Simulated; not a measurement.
# Ga4S6, PBE: a self-consistent calculation at fixed positions

Program: an electronic-structure code (development build), plane waves with its own PAW datasets. The cell is a known structure type with other elements put in, then strained and with its atoms displaced. It was generated, and needn't be a real material.

## Input

Lengths are in Å, energies in eV and positions fractional. Keys for the starting density, mixing and convergence are left out.

```yaml
crystal:
  lattice:
    - [6.293618, -0.121471, 0.059865]
    - [-3.252006, 5.575901, 0.036514]
    - [-3.128107, 1.968032, 5.781918]
  atoms:
    - { symbol: Ga, position: [0.350431, 0.640894, 0.053445] }
    - { symbol: Ga, position: [0.158276, 0.850505, 0.452301] }
    - { symbol: Ga, position: [0.652049, 0.348952, 0.947657] }
    - { symbol: Ga, position: [0.848626, 0.136256, 0.565839] }
    - { symbol: S, position: [0.546559, 0.75428, 0.745733] }
    - { symbol: S, position: [0.230724, 0.046944, 0.743542] }
    - { symbol: S, position: [0.947723, 0.449851, 0.751298] }
    - { symbol: S, position: [0.461317, 0.256431, 0.247185] }
    - { symbol: S, position: [0.743528, 0.948594, 0.24447] }
    - { symbol: S, position: [0.051869, 0.562793, 0.235661] }
kpoints:
  mp_grid: { grid: [4, 4, 3], shift: [0.0, 0.5, 0.0] }
magnetization:
  spin_polarized: false
scf:
  occupations: { method: fermi_dirac }
  lower_state_search: "off"
hamiltonian:
  pseudopotentials: { kind: paw }
  xc: pbe
basis:
  ecutwfc: 420
```

## Result

- Free energy: -20549.0264 eV per cell, -2054.9026 eV per atom (its zero depends on the PAW datasets)
- Energy extrapolated to zero smearing: -20549.0238 eV per cell
- Valence electrons: 88
- k-points at the start of the run: 24
- Spin: not polarised

Electrons near each atom are the smooth valence density's integral over a sphere (radii in Å: Ga 1.40, S 1.32). The spheres may overlap, only waves up to 11 Å⁻¹ are summed, and the values aren't ionic charges.

| Atom | Electrons |
|---|---|
| Ga 1 | 11.91 |
| Ga 2 | 11.85 |
| Ga 3 | 11.88 |
| Ga 4 | 11.92 |
| S 5 | 5.35 |
| S 6 | 5.28 |
| S 7 | 5.31 |
| S 8 | 5.31 |
| S 9 | 5.27 |
| S 10 | 5.28 |

Long-wave Fourier components of the smooth valence density, as its integral over the cell times exp(-iG·r), in electrons:

| h k l | d, Å | Re | Im |
|---|---|---|---|
| 0 0 1 | 5.788 | 0.62 | 1.12 |
| 1 -1 -1 | 5.284 | 0.49 | 0.00 |
| 0 1 0 | 5.216 | 0.45 | 0.61 |
| 1 0 0 | 5.176 | -0.23 | 0.07 |
| 0 1 1 | 4.705 | -16.9 | 0.16 |
| 1 -1 0 | 4.690 | -15.9 | 0.52 |
| 1 0 -1 | 4.512 | -14.2 | -0.74 |
| 1 0 1 | 3.425 | -28.2 | 2.10 |
| 1 -1 -2 | 3.413 | -29.4 | -0.49 |
| 0 1 -1 | 3.370 | -30.1 | -2.27 |
| 1 -2 -1 | 3.227 | 29.0 | -2.35 |
| 2 -1 -1 | 3.145 | 27.9 | -1.37 |
| 1 1 0 | 3.120 | 29.4 | 0.91 |
| 0 1 2 | 2.971 | -0.37 | -0.20 |

This state isn't known to be the ground state.
